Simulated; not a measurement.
# NiAgF3, r2SCAN with spin-orbit coupling: a self-consistent calculation at fixed positions

Program: an electronic-structure code (development build), plane waves with its own PAW datasets. The cell is a known structure type with other elements put in, at an estimated volume. It was generated, and needn't be a real material.

## Input

Lengths are in Å, energies in eV and positions fractional. Keys for the starting density, mixing and convergence are left out.

```yaml
crystal:
  lattice:
    - [3.83781, 0.0, 0.0]
    - [0.0, 3.83781, 0.0]
    - [0.0, 0.0, 3.83781]
  atoms:
    - { symbol: Ni, position: [0.5, 0.5, 0.5], spin: 2, spin_axis: [0.0, 0.0, 1.0] }
    - { symbol: Ag, position: [0.0, 0.0, 0.0] }
    - { symbol: F, position: [0.5, 0.5, 0.0] }
    - { symbol: F, position: [0.0, 0.5, 0.5] }
    - { symbol: F, position: [0.5, 0.0, 0.5] }
kpoints:
  mp_grid: { grid: [5, 5, 5], shift: [0.5, 0.5, 0.5] }
magnetization:
  noncollinear: true
  spin_orbit: true
scf:
  occupations: { method: fermi_dirac }
hamiltonian:
  pseudopotentials: { kind: paw_fr }
  xc: r2scan
basis:
  ecutwfc: 500
```

## Result

- Free energy: -15869.2123 eV per cell, -3173.8425 eV per atom (its zero depends on the PAW datasets)
- Energy extrapolated to zero smearing: -15869.2122 eV per cell
- Valence electrons: 58
- k-points at the start of the run: 18
- Spin: spinor wavefunctions
- Total spin moment of the cell: about (0.0, 0.0, 2.0) μB

Electrons near each atom are the smooth valence density's integral over a sphere (radii in Å: Ni 1.38, Ag 1.40, F 0.96). The spheres may overlap, only waves up to 11 Å⁻¹ are summed, and the values aren't ionic charges. The spin moments are the program's own, under a smooth weight round each atom that overlaps its neighbours', so an atom can show some of a neighbour's spin and they needn't add up to the total.

| Atom | Electrons | Spin moment (x, y, z), μB |
|---|---|---|
| Ni 1 | 18.32 | 0.00, 0.00, 1.76 |
| Ag 2 | 17.69 | 0.00, 0.00, 0.00 |
| F 3 | 6.79 | 0.00, 0.00, 0.23 |
| F 4 | 6.79 | 0.00, 0.00, 0.23 |
| F 5 | 6.79 | 0.00, 0.00, 0.23 |

Long-wave Fourier components of the smooth valence density, as its integral over the cell times exp(-iG·r), in electrons:

| h k l | d, Å | Re | Im |
|---|---|---|---|
| 0 0 1 | 3.838 | -6.22 | 0.00 |
| 0 1 0 | 3.838 | -6.22 | 0.00 |
| 1 0 0 | 3.838 | -6.22 | 0.00 |
| 0 1 1 | 2.714 | 19.4 | 0.00 |
| 0 1 -1 | 2.714 | 19.4 | 0.00 |
| 1 0 1 | 2.714 | 19.4 | 0.00 |
| 1 0 -1 | 2.714 | 19.4 | 0.00 |
| 1 1 0 | 2.714 | 19.4 | 0.00 |
| 1 -1 0 | 2.714 | 19.4 | 0.00 |
| 1 1 1 | 2.216 | 11.6 | 0.00 |
| 1 1 -1 | 2.216 | 11.6 | 0.00 |
| 1 -1 1 | 2.216 | 11.6 | 0.00 |
| 1 -1 -1 | 2.216 | 11.6 | 0.00 |
| 0 0 2 | 1.919 | 29.7 | 0.00 |

This state isn't known to be the ground state.
